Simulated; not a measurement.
# LaPb3, r2SCAN with spin-orbit coupling: a self-consistent calculation at fixed positions

Program: an electronic-structure code (development build), plane waves with its own PAW datasets. The cell is a known structure type with other elements put in, at an estimated volume. It was generated, and needn't be a real material.

## Input

Lengths are in Å, energies in eV and positions fractional. Keys for the starting density, mixing and convergence are left out.

```yaml
crystal:
  lattice:
    - [4.911308, 0.0, 0.0]
    - [0.0, 4.911308, 0.0]
    - [0.0, 0.0, 4.911308]
  atoms:
    - { symbol: La, position: [0.0, 0.0, 0.0] }
    - { symbol: Pb, position: [0.0, 0.5, 0.5] }
    - { symbol: Pb, position: [0.5, 0.0, 0.5] }
    - { symbol: Pb, position: [0.5, 0.5, 0.0] }
kpoints:
  mp_grid: { grid: [4, 4, 4], shift: [0.0, 0.0, 0.0] }
magnetization:
  noncollinear: true
  spin_orbit: true
scf:
  occupations: { method: gaussian, width: 0.0114 }
hamiltonian:
  pseudopotentials: { kind: paw_fr }
  xc: r2scan
basis:
  ecutwfc: 500
```

## Result

- Free energy: -41915.4514 eV per cell, -10478.8629 eV per atom (its zero depends on the PAW datasets)
- Energy extrapolated to zero smearing: -41915.4511 eV per cell
- Valence electrons: 53
- k-points at the start of the run: 10
- Spin: spinor wavefunctions, with every site's spin moment under 0.01 μB

Electrons near each atom are the smooth valence density's integral over a sphere (radii in Å: La 1.40, Pb 1.40). The spheres may overlap, only waves up to 11 Å⁻¹ are summed, and the values aren't ionic charges.

| Atom | Electrons |
|---|---|
| La 1 | 8.17 |
| Pb 2 | 12.11 |
| Pb 3 | 12.11 |
| Pb 4 | 12.11 |

Long-wave Fourier components of the smooth valence density, as its integral over the cell times exp(-iG·r), in electrons:

| h k l | d, Å | Re | Im |
|---|---|---|---|
| 0 0 1 | 4.911 | -3.66 | 0.00 |
| 0 1 0 | 4.911 | -3.66 | 0.00 |
| 1 0 0 | 4.911 | -3.66 | 0.00 |
| 0 1 1 | 3.473 | -3.78 | 0.00 |
| 0 1 -1 | 3.473 | -3.78 | 0.00 |
| 1 0 1 | 3.473 | -3.78 | 0.00 |
| 1 0 -1 | 3.473 | -3.78 | 0.00 |
| 1 1 0 | 3.473 | -3.78 | 0.00 |
| 1 -1 0 | 3.473 | -3.78 | 0.00 |
| 1 1 1 | 2.836 | 24.7 | 0.00 |
| 1 1 -1 | 2.836 | 24.7 | 0.00 |
| 1 -1 1 | 2.836 | 24.7 | 0.00 |
| 1 -1 -1 | 2.836 | 24.7 | 0.00 |
| 0 0 2 | 2.456 | 20.2 | 0.00 |

This state isn't known to be the ground state.
